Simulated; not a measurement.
# C4Nd2, PBE: a self-consistent calculation at fixed positions

Program: an electronic-structure code (development build), plane waves with its own PAW datasets. The cell matches entry 1528323 of the Crystallography Open Database, at 1.046 times its volume per atom.

## Input

Lengths are in Å, energies in eV and positions fractional. Keys for the starting density, mixing and convergence are left out.

```yaml
crystal:
  lattice:
    - [0.0, 0.0, 6.48722833]
    - [-3.87812398, 3.87812398, 0.0]
    - [1.93906199, 1.93906199, -3.24361417]
  atoms:
    - { symbol: C, position: [0.399, 0.0, 0.0] }
    - { symbol: C, position: [0.899, 0.5, 0.0] }
    - { symbol: C, position: [0.101, 0.5, 0.0] }
    - { symbol: C, position: [0.601, 0.0, 0.0] }
    - { symbol: Nd, position: [0.0, 0.0, 0.0] }
    - { symbol: Nd, position: [0.5, 0.5, 0.0] }
kpoints:
  mp_grid: { grid: [4, 4, 7], shift: [0.5, 0.0, 0.0] }
magnetization:
  spin_polarized: true
scf:
  occupations: { method: fermi_dirac, width: 0.14 }
hamiltonian:
  pseudopotentials: { kind: paw }
  xc: pbe
basis:
  ecutwfc: 420
```

## Result

- Free energy: -15666.7550 eV per cell, -2611.1258 eV per atom (its zero depends on the PAW datasets)
- Energy extrapolated to zero smearing: -15666.4892 eV per cell
- Valence electrons: 44
- k-points at the start of the run: 42
- Spin: collinear
- Total spin moment of the cell: about 6.8 μB

Electrons near each atom are the smooth valence density's integral over a sphere (radii in Å: C 1.06, Nd 1.40). The spheres may overlap, only waves up to 11 Å⁻¹ are summed, and the values aren't ionic charges. The spin moments are the program's own, from other spheres that don't overlap.

| Atom | Electrons | Spin moment, μB |
|---|---|---|
| C 1 | 4.15 | -0.01 |
| C 2 | 4.15 | -0.01 |
| C 3 | 4.15 | -0.01 |
| C 4 | 4.15 | -0.01 |
| Nd 5 | 11.51 | 3.13 |
| Nd 6 | 11.51 | 3.13 |

Long-wave Fourier components of the smooth valence density, as its integral over the cell times exp(-iG·r), in electrons:

| h k l | d, Å | Re | Im |
|---|---|---|---|
| 1 1 -1 | 3.329 | 6.43 | 0.00 |
| 1 1 0 | 3.329 | 6.43 | 0.00 |
| 1 -1 0 | 3.329 | 6.43 | 0.00 |
| 1 -1 -1 | 3.329 | 6.43 | 0.00 |
| 2 0 -1 | 3.244 | 17.0 | 0.00 |
| 0 0 1 | 2.742 | 20.4 | 0.00 |
| 0 2 0 | 2.742 | 20.4 | 0.00 |
| 2 0 -2 | 2.094 | 8.71 | 0.00 |
| 2 2 -1 | 2.094 | 8.72 | 0.00 |
| 2 -2 -1 | 2.094 | 8.72 | 0.00 |
| 2 0 0 | 2.094 | 8.71 | 0.00 |
| 0 2 1 | 1.939 | 10.4 | 0.00 |
| 0 2 -1 | 1.939 | 10.4 | 0.00 |
| 3 1 -2 | 1.889 | 6.70 | 0.00 |

This state isn't known to be the ground state. An open f shell has many self-consistent states, and a run often ends in a higher one.
